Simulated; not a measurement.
# Y4Na4O8, r2SCAN: a self-consistent calculation at fixed positions

Program: an electronic-structure code (development build), plane waves with its own PAW datasets. The cell is a slab in vacuum. It was generated, and needn't be a real material.

## Input

Lengths are in Å, energies in eV and positions fractional. Keys for the starting density, mixing and convergence are left out.

```yaml
crystal:
  lattice:
    - [7.386684, 0.0, 0.0]
    - [1.581661, 5.814845, 0.0]
    - [0.0, 0.0, 21.84147286]
  atoms:
    - { symbol: "Y", position: [0.513534, 0.832699, 0.4493126] }
    - { symbol: "Y", position: [0.344561, 0.397058, 0.42667209] }
    - { symbol: Na, position: [0.949125, 0.69312, 0.51121724] }
    - { symbol: Na, position: [0.578734, 0.99055, 0.60906258] }
    - { symbol: "Y", position: [0.091899, 0.981109, 0.38916789] }
    - { symbol: "Y", position: [0.746394, 0.269079, 0.4948683] }
    - { symbol: O, position: [0.467071, 0.200462, 0.50624484] }
    - { symbol: O, position: [0.59252, 0.49164, 0.40265494] }
    - { symbol: O, position: [0.088923, 0.500072, 0.61083211] }
    - { symbol: O, position: [0.252598, 0.764571, 0.4716816] }
    - { symbol: Na, position: [0.390144, 0.547638, 0.58018562] }
    - { symbol: Na, position: [0.163656, 0.108409, 0.54783029] }
    - { symbol: O, position: [0.043401, 0.323826, 0.45195171] }
    - { symbol: O, position: [0.867992, 0.065785, 0.57474129] }
    - { symbol: O, position: [0.813697, 0.921347, 0.43652267] }
    - { symbol: O, position: [0.697418, 0.58739, 0.54105323] }
kpoints:
  mp_grid: { grid: [3, 3, 1], shift: [0.0, 0.5, 0.0] }
magnetization:
  spin_polarized: false
scf:
  occupations: { method: gaussian, width: 0.0198 }
  lower_state_search: "off"
hamiltonian:
  pseudopotentials: { kind: paw }
  xc: r2scan
efield:
  axis: 3
  dipole_correction: true
basis:
  ecutwfc: 500
```

## Result

- Free energy: -25951.6047 eV per cell, -1621.9753 eV per atom (its zero depends on the PAW datasets)
- Energy extrapolated to zero smearing: -25951.6010 eV per cell
- Valence electrons: 128
- k-points at the start of the run: 5
- Spin: not polarised

Electrons near each atom are the smooth valence density's integral over a sphere (radii in Å: Y 1.40, Na 1.40, O 0.95). The spheres may overlap, only waves up to 11 Å⁻¹ are summed, and the values aren't ionic charges.

| Atom | Electrons |
|---|---|
| Y 1 | 8.96 |
| Y 2 | 9.05 |
| Na 3 | 8.49 |
| Na 4 | 8.16 |
| Y 5 | 8.71 |
| Y 6 | 9.12 |
| O 7 | 5.71 |
| O 8 | 5.67 |
| O 9 | 5.33 |
| O 10 | 5.70 |
| Na 11 | 8.26 |
| Na 12 | 8.29 |
| O 13 | 5.58 |
| O 14 | 5.53 |
| O 15 | 5.62 |
| O 16 | 5.61 |

Long-wave Fourier components of the smooth valence density, as its integral over the cell times exp(-iG·r), in electrons:

| h k l | d, Å | Re | Im |
|---|---|---|---|
| 0 0 1 | 21.841 | -115 | -2.42 |
| 0 0 2 | 10.921 | 80.9 | 3.99 |
| 0 0 3 | 7.280 | -39.3 | -4.74 |
| 1 0 0 | 7.128 | -3.77 | -1.26 |
| 1 0 1 | 6.776 | 0.52 | -0.30 |
| 1 0 -1 | 6.776 | 6.21 | 0.45 |
| 1 0 2 | 5.969 | 2.29 | 2.52 |
| 1 0 -2 | 5.969 | -6.32 | 2.92 |
| 0 1 0 | 5.815 | 1.85 | -1.80 |
| 0 1 1 | 5.619 | -0.26 | 0.63 |
| 0 1 -1 | 5.619 | -1.87 | 3.01 |
| 0 0 4 | 5.460 | 3.88 | 5.24 |
| 1 1 0 | 5.228 | 6.74 | 4.34 |
| 0 1 2 | 5.133 | -2.32 | -0.47 |

This state isn't known to be the ground state.
